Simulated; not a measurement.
# Cu2Ga2S4, r2SCAN: a self-consistent calculation at fixed positions

Program: an electronic-structure code (development build), plane waves with its own PAW datasets. The cell matches entry 9009886 of the Crystallography Open Database, at 0.969 times its volume per atom.

## Input

Lengths are in Å, energies in eV and positions fractional. Keys for the starting density, mixing and convergence are left out.

```yaml
crystal:
  lattice:
    - [-2.64533304, 2.64533304, 5.1815759]
    - [2.64533304, -2.64533304, 5.1815759]
    - [2.64533304, 2.64533304, -5.1815759]
  atoms:
    - { symbol: Cu, position: [0.0, 0.0, 0.0] }
    - { symbol: Cu, position: [0.75, 0.25, 0.5] }
    - { symbol: Ga, position: [0.5, 0.5, 0.0] }
    - { symbol: Ga, position: [0.25, 0.75, 0.5] }
    - { symbol: S, position: [0.375, 0.37885, 0.50385] }
    - { symbol: S, position: [0.62115, 0.125, 0.99615] }
    - { symbol: S, position: [0.875, 0.87115, 0.49615] }
    - { symbol: S, position: [0.12885, 0.625, 0.00385] }
kpoints:
  mp_grid: { grid: [4, 4, 5], shift: [0.5, 0.5, 0.5] }
magnetization:
  spin_polarized: false
scf:
  occupations: { method: fermi_dirac, width: 0.0287 }
hamiltonian:
  pseudopotentials: { kind: paw }
  xc: r2scan
basis:
  ecutwfc: 500
```

## Result

- Free energy: -24471.9346 eV per cell, -3058.9918 eV per atom (its zero depends on the PAW datasets)
- Energy extrapolated to zero smearing: -24471.9346 eV per cell
- Valence electrons: 88
- k-points at the start of the run: 26
- Spin: not polarised

Electrons near each atom are the smooth valence density's integral over a sphere (radii in Å: Cu 1.40, Ga 1.40, S 1.32). The spheres may overlap, only waves up to 11 Å⁻¹ are summed, and the values aren't ionic charges.

| Atom | Electrons |
|---|---|
| Cu 1 | 18.89 |
| Cu 2 | 18.89 |
| Ga 3 | 12.47 |
| Ga 4 | 12.47 |
| S 5 | 5.55 |
| S 6 | 5.55 |
| S 7 | 5.55 |
| S 8 | 5.55 |

Long-wave Fourier components of the smooth valence density, as its integral over the cell times exp(-iG·r), in electrons:

| h k l | d, Å | Re | Im |
|---|---|---|---|
| 0 1 0 | 4.712 | 5.89 | -5.89 |
| 0 1 -1 | 4.712 | 5.89 | 5.89 |
| 1 0 0 | 4.712 | 5.89 | 5.89 |
| 1 0 -1 | 4.712 | 5.89 | -5.89 |
| 0 2 -1 | 3.033 | 47.5 | -10.8 |
| 1 1 0 | 3.033 | 47.5 | 10.8 |
| 1 1 -2 | 3.033 | 47.5 | 10.8 |
| 2 0 -1 | 3.033 | 47.5 | -10.8 |
| 1 2 -2 | 2.892 | 5.65 | -5.65 |
| 1 2 -1 | 2.892 | 5.65 | 5.65 |
| 2 1 -2 | 2.892 | 5.65 | 5.65 |
| 2 1 -1 | 2.892 | 5.65 | -5.65 |
| 1 -1 1 | 2.645 | 36.1 | 0.00 |
| 1 -1 -1 | 2.645 | 36.1 | 0.00 |

This state isn't known to be the ground state.
